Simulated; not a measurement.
# Cu2O4H4, PBE: a self-consistent calculation at fixed positions

Program: an electronic-structure code (development build), plane waves with its own PAW datasets. The cell is strained, with displaced atoms. It was generated, and needn't be a real material.

## Input

Lengths are in Å, energies in eV and positions fractional. Keys for the starting density, mixing and convergence are left out.

```yaml
crystal:
  lattice:
    - [2.952683, 0.00935, -0.093348]
    - [1.459537, -5.268721, -0.024343]
    - [0.166494, 0.022162, -5.228124]
  atoms:
    - { symbol: Cu, position: [0.164349, 0.642652, 0.755236] }
    - { symbol: Cu, position: [0.802827, 0.35962, 0.24246] }
    - { symbol: O, position: [0.570912, 0.88555, 0.743485] }
    - { symbol: O, position: [0.413421, 0.121064, 0.244272] }
    - { symbol: O, position: [0.804757, 0.415846, 0.80202] }
    - { symbol: O, position: [0.194824, 0.599131, 0.306031] }
    - { symbol: H, position: [0.507077, 0.996446, 0.582106] }
    - { symbol: H, position: [0.494557, 0.006682, 0.086268] }
    - { symbol: H, position: [0.890133, 0.184468, 0.806219] }
    - { symbol: H, position: [0.090017, 0.807278, 0.306999] }
kpoints:
  mp_grid: { grid: [6, 4, 4], shift: [0.5, 0.0, 0.0] }
magnetization:
  spin_polarized: false
scf:
  occupations: { method: fermi_dirac }
  lower_state_search: "off"
hamiltonian:
  pseudopotentials: { kind: paw }
  xc: pbe
basis:
  ecutwfc: 420
```

## Result

- Free energy: -15579.6207 eV per cell, -1557.9621 eV per atom (its zero depends on the PAW datasets)
- Energy extrapolated to zero smearing: -15579.5612 eV per cell
- Valence electrons: 66
- k-points at the start of the run: 48
- Spin: not polarised

Electrons near each atom are the smooth valence density's integral over a sphere (radii in Å: Cu 1.40, O 0.95, H 0.66). The spheres may overlap, only waves up to 11 Å⁻¹ are summed, and the values aren't ionic charges.

| Atom | Electrons |
|---|---|
| Cu 1 | 19.15 |
| Cu 2 | 19.02 |
| O 3 | 5.80 |
| O 4 | 5.81 |
| O 5 | 5.66 |
| O 6 | 5.71 |
| H 7 | 0.90 |
| H 8 | 0.94 |
| H 9 | 0.61 |
| H 10 | 0.77 |

Long-wave Fourier components of the smooth valence density, as its integral over the cell times exp(-iG·r), in electrons:

| h k l | d, Å | Re | Im |
|---|---|---|---|
| 0 1 0 | 5.273 | -20.6 | 0.42 |
| 0 0 1 | 5.220 | 1.19 | 0.03 |
| 0 1 -1 | 3.725 | 24.1 | -2.77 |
| 0 1 1 | 3.695 | -25.6 | -2.64 |
| 1 0 0 | 2.844 | 6.96 | 0.89 |
| 1 1 0 | 2.835 | 5.77 | 0.95 |
| 0 2 0 | 2.637 | -1.32 | -0.34 |
| 0 0 2 | 2.610 | -41.3 | 3.78 |
| 1 0 1 | 2.566 | 13.3 | 4.96 |
| 1 1 1 | 2.555 | -14.0 | -5.26 |
| 1 0 -1 | 2.433 | -12.4 | 0.30 |
| 1 1 -1 | 2.432 | 14.5 | -0.16 |
| 0 2 -1 | 2.361 | -11.8 | 1.29 |
| 0 1 -2 | 2.347 | 17.2 | 4.21 |

This state isn't known to be the ground state.
